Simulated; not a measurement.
# F2Nd2Se2, LDA: a self-consistent calculation at fixed positions

Program: an electronic-structure code (development build), plane waves with its own PAW datasets. The cell is a known structure type with other elements put in, at an estimated volume. It was generated, and needn't be a real material.

## Input

Lengths are in Å, energies in eV and positions fractional. Keys for the starting density, mixing and convergence are left out.

```yaml
crystal:
  lattice:
    - [4.1114111, 0.0, 0.0]
    - [0.0, 4.1114111, 0.0]
    - [0.0, 0.0, 7.09324743]
  atoms:
    - { symbol: F, position: [0.75, 0.25, 0.0] }
    - { symbol: F, position: [0.25, 0.75, 0.0] }
    - { symbol: Nd, position: [0.25, 0.25, 0.2305] }
    - { symbol: Nd, position: [0.75, 0.75, 0.7695] }
    - { symbol: Se, position: [0.25, 0.25, 0.648] }
    - { symbol: Se, position: [0.75, 0.75, 0.352] }
kpoints:
  mp_grid: { grid: [5, 5, 3], shift: [0.0, 0.0, 0.5] }
magnetization:
  spin_polarized: false
scf:
  occupations: { method: fermi_dirac }
  lower_state_search: "off"
hamiltonian:
  pseudopotentials: { kind: paw }
  xc: lda
basis:
  ecutwfc: 420
```

## Result

- Free energy: -26650.3031 eV per cell, -4441.7172 eV per atom (its zero depends on the PAW datasets)
- Energy extrapolated to zero smearing: -26649.6429 eV per cell
- Valence electrons: 74
- k-points at the start of the run: 12
- Spin: not polarised

Electrons near each atom are the smooth valence density's integral over a sphere (radii in Å: F 0.96, Nd 1.40, Se 1.40). The spheres may overlap, only waves up to 11 Å⁻¹ are summed, and the values aren't ionic charges.

| Atom | Electrons |
|---|---|
| F 1 | 6.66 |
| F 2 | 6.66 |
| Nd 3 | 11.41 |
| Nd 4 | 11.41 |
| Se 5 | 15.08 |
| Se 6 | 15.08 |

Long-wave Fourier components of the smooth valence density, as its integral over the cell times exp(-iG·r), in electrons:

| h k l | d, Å | Re | Im |
|---|---|---|---|
| 0 0 1 | 7.093 | -1.47 | 0.00 |
| 0 1 1 | 3.557 | 3.78 | 0.00 |
| 0 1 -1 | 3.557 | -3.78 | 0.00 |
| 1 0 1 | 3.557 | 3.78 | 0.00 |
| 1 0 -1 | 3.557 | -3.78 | 0.00 |
| 0 0 2 | 3.547 | -10.4 | 0.00 |
| 1 1 0 | 2.907 | -23.2 | 0.00 |
| 1 -1 0 | 2.907 | 23.2 | 0.00 |
| 1 1 1 | 2.690 | 21.0 | 0.00 |
| 1 1 -1 | 2.690 | 21.0 | 0.00 |
| 1 -1 1 | 2.690 | -21.0 | 0.00 |
| 1 -1 -1 | 2.690 | -21.0 | 0.00 |
| 0 1 2 | 2.686 | -22.0 | 0.00 |
| 0 1 -2 | 2.686 | 22.0 | 0.00 |

This state isn't known to be the ground state.
